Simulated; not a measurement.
# CsCd4Ga3, r2SCAN with spin-orbit coupling: a self-consistent calculation at fixed positions

Program: an electronic-structure code (development build), plane waves with its own PAW datasets. The cell is a known structure type with other elements put in, at an estimated volume. It was generated, and needn't be a real material.

## Input

Lengths are in Å, energies in eV and positions fractional. Keys for the starting density, mixing and convergence are left out.

```yaml
crystal:
  lattice:
    - [4.414131, 0.0, 0.0]
    - [0.0, 4.414131, 0.0]
    - [0.0, 0.0, 10.583514]
  atoms:
    - { symbol: Cs, position: [0.0, 0.0, 0.5] }
    - { symbol: Cd, position: [0.0, 0.5, 0.16323] }
    - { symbol: Cd, position: [0.5, 0.0, 0.16323] }
    - { symbol: Cd, position: [0.0, 0.5, 0.83677] }
    - { symbol: Cd, position: [0.5, 0.0, 0.83677] }
    - { symbol: Ga, position: [0.5, 0.5, 0.3015] }
    - { symbol: Ga, position: [0.5, 0.5, 0.6985] }
    - { symbol: Ga, position: [0.0, 0.0, 0.0] }
kpoints:
  mp_grid: { grid: [4, 4, 2], shift: [0.5, 0.5, 0.5] }
magnetization:
  noncollinear: true
  spin_orbit: true
scf:
  occupations: { method: fermi_dirac }
hamiltonian:
  pseudopotentials: { kind: paw_fr }
  xc: r2scan
basis:
  ecutwfc: 500
```

## Result

- Free energy: -50076.5257 eV per cell, -6259.5657 eV per atom (its zero depends on the PAW datasets)
- Energy extrapolated to zero smearing: -50076.4871 eV per cell
- Valence electrons: 128
- k-points at the start of the run: 3
- Spin: spinor wavefunctions, with every site's spin moment under 0.01 μB

Electrons near each atom are the smooth valence density's integral over a sphere (radii in Å: Cs 1.40, Cd 1.40, Ga 1.40). The spheres may overlap, only waves up to 11 Å⁻¹ are summed, and the values aren't ionic charges.

| Atom | Electrons |
|---|---|
| Cs 1 | 6.70 |
| Cd 2 | 18.83 |
| Cd 3 | 18.83 |
| Cd 4 | 18.83 |
| Cd 5 | 18.83 |
| Ga 6 | 12.00 |
| Ga 7 | 12.00 |
| Ga 8 | 12.02 |

Long-wave Fourier components of the smooth valence density, as its integral over the cell times exp(-iG·r), in electrons:

| h k l | d, Å | Re | Im |
|---|---|---|---|
| 0 0 1 | 10.584 | 36.4 | 0.00 |
| 0 0 2 | 5.292 | -32.8 | 0.00 |
| 0 1 0 | 4.414 | -5.62 | 0.00 |
| 1 0 0 | 4.414 | -5.62 | 0.00 |
| 0 1 1 | 4.074 | 12.4 | 0.00 |
| 0 1 -1 | 4.074 | 12.4 | 0.00 |
| 1 0 1 | 4.074 | 12.4 | 0.00 |
| 1 0 -1 | 4.074 | 12.4 | 0.00 |
| 0 0 3 | 3.528 | -36.9 | 0.00 |
| 0 1 2 | 3.390 | 28.7 | 0.00 |
| 0 1 -2 | 3.390 | 28.7 | 0.00 |
| 1 0 2 | 3.390 | 28.7 | 0.00 |
| 1 0 -2 | 3.390 | 28.7 | 0.00 |
| 1 1 0 | 3.121 | -24.1 | 0.00 |

This state isn't known to be the ground state.
